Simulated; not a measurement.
# HgF2, PBE: a self-consistent calculation at fixed positions

Program: an electronic-structure code (development build), plane waves with its own PAW datasets. The cell matches entry 1010580 of the Crystallography Open Database, at 1.044 times its volume per atom.

## Input

Lengths are in Å, energies in eV and positions fractional. Keys for the starting density, mixing and convergence are left out.

```yaml
crystal:
  lattice:
    - [0.0, 2.810144, 2.810144]
    - [2.810144, 0.0, 2.810144]
    - [2.810144, 2.810144, 0.0]
  atoms:
    - { symbol: Hg, position: [0.0, 0.0, 0.0] }
    - { symbol: F, position: [0.25, 0.25, 0.25] }
    - { symbol: F, position: [0.75, 0.75, 0.75] }
kpoints:
  mp_grid: { grid: [6, 6, 6], shift: [0.0, 0.0, 0.0] }
magnetization:
  spin_polarized: false
scf:
  occupations: { method: fermi_dirac }
  lower_state_search: "off"
hamiltonian:
  pseudopotentials: { kind: paw }
  xc: pbe
basis:
  ecutwfc: 420
```

## Result

- Free energy: -15428.8110 eV per cell, -5142.9370 eV per atom (its zero depends on the PAW datasets)
- Energy extrapolated to zero smearing: -15428.8105 eV per cell
- Valence electrons: 34
- k-points at the start of the run: 16
- Spin: not polarised

Electrons near each atom are the smooth valence density's integral over a sphere (radii in Å: Hg 1.40, F 0.96). The spheres may overlap, only waves up to 11 Å⁻¹ are summed, and the values aren't ionic charges.

| Atom | Electrons |
|---|---|
| Hg 1 | 18.25 |
| F 2 | 6.63 |
| F 3 | 6.63 |

Long-wave Fourier components of the smooth valence density, as its integral over the cell times exp(-iG·r), in electrons:

| h k l | d, Å | Re | Im |
|---|---|---|---|
| 0 0 1 | 3.245 | 13.2 | 0.00 |
| 0 1 0 | 3.245 | 13.2 | 0.00 |
| 1 0 0 | 3.245 | 13.2 | 0.00 |
| 1 1 1 | 3.245 | 13.2 | 0.00 |
| 0 1 1 | 2.810 | 1.26 | 0.00 |
| 1 0 1 | 2.810 | 1.26 | 0.00 |
| 1 1 0 | 2.810 | 1.26 | 0.00 |
| 1 2 1 | 1.987 | 15.7 | 0.00 |
| 2 1 1 | 1.987 | 15.7 | 0.00 |
| 0 1 -1 | 1.987 | 15.7 | 0.00 |
| 1 0 -1 | 1.987 | 15.7 | 0.00 |
| 1 1 2 | 1.987 | 15.7 | 0.00 |
| 1 -1 0 | 1.987 | 15.7 | 0.00 |
| 1 2 2 | 1.695 | 5.84 | 0.00 |

This state isn't known to be the ground state.
